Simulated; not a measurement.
# Ru2Ge2Th, r2SCAN: a self-consistent calculation at fixed positions

Program: an electronic-structure code (development build), plane waves with its own PAW datasets. The cell is a crystal's, with a point defect. It was generated, and needn't be a real material.

## Input

Lengths are in Å, energies in eV and positions fractional. Keys for the starting density, mixing and convergence are left out.

```yaml
crystal:
  lattice:
    - [0.196136, 4.399494, 0.053681]
    - [4.093315, 0.196136, 0.08177]
    - [2.049397, 2.235233, -4.773861]
  atoms:
    - { symbol: Ru, position: [0.373776, 0.3682, 0.250616] }
    - { symbol: Ge, position: [0.634176, 0.619265, 0.748508] }
    - { symbol: Th, position: [0.995798, 0.984009, 0.021816] }
    - { symbol: Ge, position: [0.754808, 0.241545, 0.48584] }
    - { symbol: Ru, position: [0.262782, 0.769052, 0.493243] }
kpoints:
  mp_grid: { grid: [5, 5, 4], shift: [0.0, 0.0, 0.5] }
magnetization:
  spin_polarized: false
scf:
  occupations: { method: fermi_dirac }
  lower_state_search: "off"
hamiltonian:
  pseudopotentials: { kind: paw }
  xc: r2scan
basis:
  ecutwfc: 500
```

## Result

- Free energy: -33632.6262 eV per cell, -6726.5252 eV per atom (its zero depends on the PAW datasets)
- Energy extrapolated to zero smearing: -33632.5545 eV per cell
- Valence electrons: 72
- k-points at the start of the run: 50
- Spin: not polarised

Electrons near each atom are the smooth valence density's integral over a sphere (radii in Å: Ru 1.40, Ge 1.40, Th 1.40). The spheres may overlap, only waves up to 11 Å⁻¹ are summed, and the values aren't ionic charges.

| Atom | Electrons |
|---|---|
| Ru 1 | 15.73 |
| Ge 2 | 13.50 |
| Th 3 | 8.58 |
| Ge 4 | 13.45 |
| Ru 5 | 15.59 |

Long-wave Fourier components of the smooth valence density, as the integral over the cell of the density times exp(-iG·r), in electrons:

| h k l | d, Å | Re | Im |
|---|---|---|---|
| 0 0 1 | 4.838 | -17.6 | -3.85 |
| 1 0 0 | 4.027 | -10.4 | -0.84 |
| 1 0 1 | 3.960 | -9.61 | 1.06 |
| 0 1 0 | 3.810 | -8.25 | 0.11 |
| 0 1 1 | 3.708 | -12.7 | -1.15 |
| 1 1 1 | 3.133 | 4.32 | 0.80 |
| 1 -1 0 | 2.858 | 3.27 | -1.04 |
| 1 1 0 | 2.685 | 19.9 | -1.53 |
| 1 0 -1 | 2.626 | 15.4 | -0.08 |
| 0 1 -1 | 2.578 | 13.8 | 2.12 |
| 1 1 2 | 2.577 | 19.8 | 0.98 |
| 1 0 2 | 2.571 | 13.0 | -0.81 |
| 0 1 2 | 2.484 | 16.3 | -0.84 |
| 1 -1 1 | 2.474 | 19.1 | 0.90 |

This state isn't known to be the ground state.
